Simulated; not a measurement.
# Te2Rh2, a composed functional: a self-consistent calculation at fixed positions

Program: an electronic-structure code (development build), plane waves with its own PAW datasets. The cell is a known structure type with other elements put in, at an estimated volume. It was generated, and needn't be a real material.

## Input

Lengths are in Å, energies in eV and positions fractional. Keys for the starting density, mixing and convergence are left out.

```yaml
crystal:
  lattice:
    - [4.07194839, 0.0, 0.0]
    - [-2.0359737, 3.52641345, 0.0]
    - [0.0, 0.0, 5.58745894]
  atoms:
    - { symbol: Te, position: [0.3333, 0.6667, 0.25] }
    - { symbol: Te, position: [0.6666, 0.3333, 0.75] }
    - { symbol: Rh, position: [0.0, 0.0, 0.0] }
    - { symbol: Rh, position: [0.0, 0.0, 0.5] }
kpoints:
  mp_grid: { grid: [5, 5, 3], shift: [0.0, 0.0, 0.5] }
magnetization:
  spin_polarized: false
scf:
  occupations: { method: fermi_dirac }
  lower_state_search: "off"
hamiltonian:
  pseudopotentials: { kind: paw }
  xc: { exchange: { rpbe: 0.5, pbe: 0.5 }, correlation: lyp }
basis:
  ecutwfc: 420
```

## Result

- Free energy: -26768.7655 eV per cell, -6692.1914 eV per atom (its zero depends on the PAW datasets)
- Energy extrapolated to zero smearing: -26768.7350 eV per cell
- Valence electrons: 66
- k-points at the start of the run: 18
- Spin: not polarised

Electrons near each atom are the smooth valence density's integral over a sphere (radii in Å: Te 1.40, Rh 1.40). The spheres may overlap, only waves up to 11 Å⁻¹ are summed, and the values aren't ionic charges.

| Atom | Electrons |
|---|---|
| Te 1 | 14.21 |
| Te 2 | 14.21 |
| Rh 3 | 16.39 |
| Rh 4 | 16.39 |

Long-wave Fourier components of the smooth valence density, as its integral over the cell times exp(-iG·r), in electrons:

| h k l | d, Å | Re | Im |
|---|---|---|---|
| 0 1 0 | 3.526 | 13.6 | 0.00 |
| 1 -1 0 | 3.526 | 13.6 | 0.00 |
| 1 0 0 | 3.526 | 13.6 | 0.00 |
| 0 1 1 | 2.982 | 16.1 | 0.00 |
| 0 1 -1 | 2.982 | -16.1 | 0.00 |
| 1 0 1 | 2.982 | -16.1 | -0.01 |
| 1 0 -1 | 2.982 | 16.1 | 0.01 |
| 1 -1 1 | 2.982 | 16.1 | 0.01 |
| 1 -1 -1 | 2.982 | -16.1 | -0.01 |
| 0 0 2 | 2.794 | 2.74 | 0.00 |
| 0 1 2 | 2.190 | 22.0 | 0.00 |
| 0 1 -2 | 2.190 | 22.0 | 0.00 |
| 1 0 2 | 2.190 | 22.0 | 0.00 |
| 1 0 -2 | 2.190 | 22.0 | 0.00 |

This state isn't known to be the ground state.
